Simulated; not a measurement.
# Li2F2, BLYP: a self-consistent calculation at fixed positions

Program: an electronic-structure code (development build), plane waves with its own PAW datasets. The cell is a slab in vacuum. It was generated, and needn't be a real material.

## Input

Lengths are in Å, energies in eV and positions fractional. Keys for the starting density, mixing and convergence are left out.

```yaml
crystal:
  lattice:
    - [2.929241, 0.0, 0.0]
    - [1.48817, 2.377686, 0.0]
    - [0.0, 0.0, 17.169412]
  atoms:
    - { symbol: Li, position: [0.303976, 0.279473, 0.109806] }
    - { symbol: Li, position: [0.587083, 0.539945, 0.245725] }
    - { symbol: F, position: [0.609067, 0.577626, 0.040227] }
    - { symbol: F, position: [0.93865, 0.876474, 0.173106] }
kpoints:
  mp_grid: { grid: [7, 7, 1], shift: [0.5, 0.0, 0.0] }
magnetization:
  spin_polarized: false
scf:
  occupations: { method: fermi_dirac }
  lower_state_search: "off"
hamiltonian:
  pseudopotentials: { kind: paw }
  xc: blyp
basis:
  ecutwfc: 420
```

## Result

- Free energy: -2034.6515 eV per cell, -508.6629 eV per atom (its zero depends on the PAW datasets)
- Energy extrapolated to zero smearing: -2034.6141 eV per cell
- Valence electrons: 20
- k-points at the start of the run: 25
- Spin: not polarised

Electrons near each atom are the smooth valence density's integral over a sphere (radii in Å: Li 1.40, F 0.96). The spheres may overlap, only waves up to 11 Å⁻¹ are summed, and the values aren't ionic charges.

| Atom | Electrons |
|---|---|
| Li 1 | 3.97 |
| Li 2 | 2.90 |
| F 3 | 6.56 |
| F 4 | 6.74 |

Long-wave Fourier components of the smooth valence density, as its integral over the cell times exp(-iG·r), in electrons:

| h k l | d, Å | Re | Im |
|---|---|---|---|
| 0 0 1 | 17.169 | 12.4 | -12.6 |
| 0 0 2 | 8.585 | 0.06 | -11.7 |
| 0 0 3 | 5.723 | -3.11 | -3.50 |
| 0 0 4 | 4.292 | 1.21 | 0.05 |
| 0 0 5 | 3.434 | 4.07 | -2.48 |
| 0 0 6 | 2.862 | 2.70 | -5.42 |
| 1 1 0 | 2.505 | 3.56 | -0.29 |
| 1 0 0 | 2.483 | -1.20 | 4.19 |
| 1 1 1 | 2.479 | 3.83 | -4.04 |
| 1 1 -1 | 2.479 | -0.60 | 0.85 |
| 1 0 1 | 2.457 | 0.26 | 1.31 |
| 1 0 -1 | 2.457 | -4.24 | 3.86 |
| 0 0 7 | 2.453 | -0.06 | -6.05 |
| 1 1 2 | 2.405 | 1.31 | -6.06 |

This state isn't known to be the ground state.
